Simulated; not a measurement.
# Bi2O4IYb, PBEsol with spin-orbit coupling: a self-consistent calculation at fixed positions

Program: an electronic-structure code (development build), plane waves with its own PAW datasets. The cell is a known structure type with other elements put in, at an estimated volume. It was generated, and needn't be a real material.

## Input

Lengths are in Å, energies in eV and positions fractional. Keys for the starting density, mixing and convergence are left out.

```yaml
crystal:
  lattice:
    - [3.867197, 0.0, 0.0]
    - [0.0, 3.867197, 0.0]
    - [0.0, 0.0, 9.422752]
  atoms:
    - { symbol: Bi, position: [0.5, 0.5, 0.7386] }
    - { symbol: Bi, position: [0.5, 0.5, 0.2614] }
    - { symbol: O, position: [0.5, 0.0, 0.855] }
    - { symbol: O, position: [0.0, 0.5, 0.855] }
    - { symbol: O, position: [0.5, 0.0, 0.145] }
    - { symbol: O, position: [0.0, 0.5, 0.145] }
    - { symbol: I, position: [0.0, 0.0, 0.5] }
    - { symbol: Yb, position: [0.0, 0.0, 0.0] }
kpoints:
  mp_grid: { grid: [5, 5, 2], shift: [0.5, 0.5, 0.0] }
magnetization:
  noncollinear: true
  spin_orbit: true
scf:
  occupations: { method: fermi_dirac }
hamiltonian:
  pseudopotentials: { kind: paw_fr }
  xc: pbesol
basis:
  ecutwfc: 420
```

## Result

- Free energy: -47940.1030 eV per cell, -5992.5129 eV per atom (its zero depends on the PAW datasets)
- Energy extrapolated to zero smearing: -47939.9700 eV per cell
- Valence electrons: 95
- k-points at the start of the run: 12
- Spin: spinor wavefunctions, with every site's spin moment under 0.01 μB

Electrons near each atom are the smooth valence density's integral over a sphere (radii in Å: Bi 1.40, O 0.95, I 1.40, Yb 1.40). The spheres may overlap, only waves up to 11 Å⁻¹ are summed, and the values aren't ionic charges.

| Atom | Electrons |
|---|---|
| Bi 1 | 12.83 |
| Bi 2 | 12.83 |
| O 3 | 5.66 |
| O 4 | 5.66 |
| O 5 | 5.66 |
| O 6 | 5.66 |
| I 7 | 15.12 |
| Yb 8 | 22.03 |

Long-wave Fourier components of the smooth valence density, as its integral over the cell times exp(-iG·r), in electrons:

| h k l | d, Å | Re | Im |
|---|---|---|---|
| 0 0 1 | 9.423 | 19.2 | 0.00 |
| 0 0 2 | 4.711 | 6.15 | 0.00 |
| 0 1 0 | 3.867 | 11.2 | 0.00 |
| 1 0 0 | 3.867 | 11.2 | 0.00 |
| 0 1 1 | 3.578 | 7.79 | 0.00 |
| 0 1 -1 | 3.578 | 7.79 | 0.00 |
| 1 0 1 | 3.578 | 7.79 | 0.00 |
| 1 0 -1 | 3.578 | 7.79 | 0.00 |
| 0 0 3 | 3.141 | -7.16 | 0.00 |
| 0 1 2 | 2.989 | 41.9 | 0.00 |
| 0 1 -2 | 2.989 | 41.9 | 0.00 |
| 1 0 2 | 2.989 | 41.9 | 0.00 |
| 1 0 -2 | 2.989 | 41.9 | 0.00 |
| 1 1 0 | 2.735 | 22.0 | 0.00 |

This state isn't known to be the ground state.
